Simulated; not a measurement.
# Ag2Ge2Ca, r2SCAN0: a self-consistent calculation at fixed positions

Program: an electronic-structure code (development build), plane waves with its own PAW datasets. The cell is strained, with displaced atoms. It was generated, and needn't be a real material.

## Input

Lengths are in Å, energies in eV and positions fractional. Keys for the starting density, mixing and convergence are left out.

```yaml
crystal:
  lattice:
    - [-0.005158, 4.215553, -0.001625]
    - [4.205285, -0.005158, -2.0e-05]
    - [2.100089, 2.107248, -5.317722]
  atoms:
    - { symbol: Ag, position: [0.734784, 0.2358, 0.513157] }
    - { symbol: Ag, position: [0.218947, 0.717658, 0.526875] }
    - { symbol: Ge, position: [0.408807, 0.380164, 0.218906] }
    - { symbol: Ge, position: [0.587901, 0.621001, 0.779446] }
    - { symbol: Ca, position: [0.010189, 0.999169, 0.985526] }
kpoints:
  mp_grid: { grid: [3, 3, 2], shift: [0, 0, 0] }
magnetization:
  spin_polarized: false
scf:
  occupations: { method: fermi_dirac, width: 0.1119 }
hamiltonian:
  pseudopotentials: { kind: paw }
  xc: r2scan0
basis:
  ecutwfc: 500
```

## Result

The hybrid ran on the mesh above. Its free energy and density were then corrected to a 5×5×4 mesh, by adding the change that an r2SCAN run showed between the two meshes.

- Free energy: -25633.2946 eV per cell, -5126.6589 eV per atom (its zero depends on the PAW datasets)
- Valence electrons: 76
- k-points at the start of the run: 10
- Spin: not polarised

Electrons near each atom are the smooth valence density's integral over a sphere (radii in Å: Ag 1.40, Ge 1.40, Ca 1.40). The spheres may overlap, only waves up to 11 Å⁻¹ are summed, and the values aren't ionic charges.

| Atom | Electrons |
|---|---|
| Ag 1 | 18.39 |
| Ag 2 | 18.36 |
| Ge 3 | 13.14 |
| Ge 4 | 13.32 |
| Ca 5 | 8.42 |

Long-wave Fourier components of the smooth valence density, as its integral over the cell times exp(-iG·r), in electrons:

| h k l | d, Å | Re | Im |
|---|---|---|---|
| 0 0 1 | 5.317 | -20.2 | 4.89 |
| 1 0 1 | 3.920 | -8.59 | -0.06 |
| 1 0 0 | 3.918 | -10.5 | -0.42 |
| 0 1 1 | 3.911 | -10.8 | 0.63 |
| 0 1 0 | 3.911 | -11.0 | -0.15 |
| 1 -1 0 | 2.981 | -0.79 | -0.09 |
| 1 1 1 | 2.974 | -0.07 | -3.75 |
| 1 0 2 | 2.714 | 14.9 | 0.91 |
| 1 0 -1 | 2.712 | 9.54 | -1.33 |
| 0 1 2 | 2.710 | 13.3 | 0.92 |
| 0 1 -1 | 2.710 | 17.1 | 0.11 |
| 0 0 2 | 2.658 | 10.3 | -4.96 |
| 1 -1 1 | 2.601 | 27.1 | -2.74 |
| 1 -1 -1 | 2.599 | 33.8 | 2.09 |

This state isn't known to be the ground state.
